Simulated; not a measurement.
# Nd4I2Co4, PBE: a self-consistent calculation at fixed positions

Program: an electronic-structure code (development build), plane waves with its own PAW datasets. The cell is a known structure type with other elements put in, then strained and with its atoms displaced. It was generated, and needn't be a real material.

## Input

Lengths are in Å, energies in eV and positions fractional. Keys for the starting density, mixing and convergence are left out.

```yaml
crystal:
  lattice:
    - [4.201957, 0.031801, -0.015906]
    - [-2.073438, 3.568429, 0.038734]
    - [-0.069751, 0.155862, 18.457537]
  atoms:
    - { symbol: Nd, position: [0.961337, 0.948921, 0.385413] }
    - { symbol: Nd, position: [0.930107, 0.981073, 0.890182] }
    - { symbol: Nd, position: [0.978348, 0.9572, 0.110933] }
    - { symbol: Nd, position: [0.984778, 0.0116, 0.602977] }
    - { symbol: I, position: [0.635568, 0.295911, 0.261291] }
    - { symbol: I, position: [0.32506, 0.678974, 0.750725] }
    - { symbol: Co, position: [0.695658, 0.325212, 0.514449] }
    - { symbol: Co, position: [0.310037, 0.629449, 0.007356] }
    - { symbol: Co, position: [0.68724, 0.307681, 0.004751] }
    - { symbol: Co, position: [0.336724, 0.663078, 0.496593] }
kpoints:
  mp_grid: { grid: [5, 5, 1], shift: [0.5, 0.5, 0.0] }
magnetization:
  spin_polarized: false
scf:
  occupations: { method: fermi_dirac }
  lower_state_search: "off"
hamiltonian:
  pseudopotentials: { kind: paw }
  xc: pbe
basis:
  ecutwfc: 420
```

## Result

- Free energy: -64851.9093 eV per cell, -6485.1909 eV per atom (its zero depends on the PAW datasets)
- Energy extrapolated to zero smearing: -64850.4933 eV per cell
- Valence electrons: 158
- k-points at the start of the run: 13
- Spin: not polarised

Electrons near each atom are the smooth valence density's integral over a sphere (radii in Å: Nd 1.40, I 1.40, Co 1.39). The spheres may overlap, only waves up to 11 Å⁻¹ are summed, and the values aren't ionic charges.

| Atom | Electrons |
|---|---|
| Nd 1 | 11.48 |
| Nd 2 | 11.46 |
| Nd 3 | 11.50 |
| Nd 4 | 11.53 |
| I 5 | 15.12 |
| I 6 | 15.08 |
| Co 7 | 16.62 |
| Co 8 | 16.58 |
| Co 9 | 16.60 |
| Co 10 | 16.56 |

Long-wave Fourier components of the smooth valence density, as its integral over the cell times exp(-iG·r), in electrons:

| h k l | d, Å | Re | Im |
|---|---|---|---|
| 0 0 1 | 18.455 | -1.22 | -0.91 |
| 0 0 2 | 9.228 | 43.6 | -2.03 |
| 0 0 3 | 6.152 | 2.69 | 0.52 |
| 0 0 4 | 4.614 | 48.5 | -15.0 |
| 0 0 5 | 3.691 | -2.93 | 3.35 |
| 1 0 0 | 3.649 | -3.96 | 6.77 |
| 1 -1 0 | 3.601 | -13.5 | 6.83 |
| 0 1 0 | 3.584 | -4.89 | 0.99 |
| 1 0 1 | 3.581 | 18.1 | 1.16 |
| 1 0 -1 | 3.579 | -15.4 | -2.16 |
| 1 -1 -1 | 3.544 | 20.8 | 3.80 |
| 0 1 1 | 3.529 | -17.9 | -2.28 |
| 1 -1 1 | 3.524 | -20.7 | 0.24 |
| 0 1 -1 | 3.507 | 16.3 | 0.96 |

This state isn't known to be the ground state.
